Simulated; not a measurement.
# O4Cl2Cd2Bi2, PBE: a self-consistent calculation at fixed positions

Program: an electronic-structure code (development build), plane waves with its own PAW datasets. The cell is strained, with displaced atoms. It was generated, and needn't be a real material.

## Input

Lengths are in Å, energies in eV and positions fractional. Keys for the starting density, mixing and convergence are left out.

```yaml
crystal:
  lattice:
    - [7.229111, -0.013005, -0.206551]
    - [-0.007095, 4.218498, -0.00272]
    - [-1.315428, -0.001825, 5.805252]
  atoms:
    - { symbol: O, position: [0.863084, 0.257599, 0.515444] }
    - { symbol: O, position: [0.139164, 0.744788, 0.484725] }
    - { symbol: O, position: [0.390523, 0.242268, 0.548345] }
    - { symbol: O, position: [0.593226, 0.728994, 0.428879] }
    - { symbol: Cl, position: [0.820868, 0.736006, 0.038697] }
    - { symbol: Cl, position: [0.182395, 0.246408, 0.964665] }
    - { symbol: Cd, position: [0.908085, 0.762405, 0.672992] }
    - { symbol: Cd, position: [0.096567, 0.249614, 0.32443] }
    - { symbol: Bi, position: [0.598167, 0.252292, 0.319492] }
    - { symbol: Bi, position: [0.396256, 0.756563, 0.684781] }
kpoints:
  mp_grid: { grid: [3, 4, 3], shift: [0.0, 0.0, 0.0] }
magnetization:
  spin_polarized: false
scf:
  occupations: { method: fermi_dirac }
  lower_state_search: "off"
hamiltonian:
  pseudopotentials: { kind: paw }
  xc: pbe
basis:
  ecutwfc: 420
```

## Result

- Free energy: -45731.4245 eV per cell, -4573.1425 eV per atom (its zero depends on the PAW datasets)
- Energy extrapolated to zero smearing: -45731.4245 eV per cell
- Valence electrons: 108
- k-points at the start of the run: 19
- Spin: not polarised

Electrons near each atom are the smooth valence density's integral over a sphere (radii in Å: O 0.95, Cl 1.28, Cd 1.40, Bi 1.40). The spheres may overlap, only waves up to 11 Å⁻¹ are summed, and the values aren't ionic charges.

| Atom | Electrons |
|---|---|
| O 1 | 5.72 |
| O 2 | 5.75 |
| O 3 | 5.70 |
| O 4 | 5.69 |
| Cl 5 | 6.26 |
| Cl 6 | 6.28 |
| Cd 7 | 18.74 |
| Cd 8 | 18.80 |
| Bi 9 | 13.00 |
| Bi 10 | 12.98 |

Long-wave Fourier components of the smooth valence density, as its integral over the cell times exp(-iG·r), in electrons:

| h k l | d, Å | Re | Im |
|---|---|---|---|
| 1 0 0 | 7.005 | 13.0 | -1.37 |
| 0 0 1 | 5.765 | -36.2 | -0.89 |
| 1 0 -1 | 5.120 | 0.91 | -0.33 |
| 0 1 0 | 4.218 | 0.38 | -0.11 |
| 1 0 1 | 3.991 | -1.75 | 1.43 |
| 1 -1 0 | 3.620 | 12.7 | -0.84 |
| 1 1 0 | 3.608 | -11.2 | -0.56 |
| 2 0 0 | 3.502 | 12.4 | 0.29 |
| 0 1 -1 | 3.407 | 35.5 | -1.54 |
| 0 1 1 | 3.402 | -35.7 | 2.09 |
| 2 0 -1 | 3.391 | 28.7 | -0.01 |
| 1 -1 -1 | 3.258 | -3.91 | 1.01 |
| 1 1 -1 | 3.253 | 3.92 | -1.54 |
| 1 0 -2 | 2.935 | -7.19 | 1.55 |

This state isn't known to be the ground state.
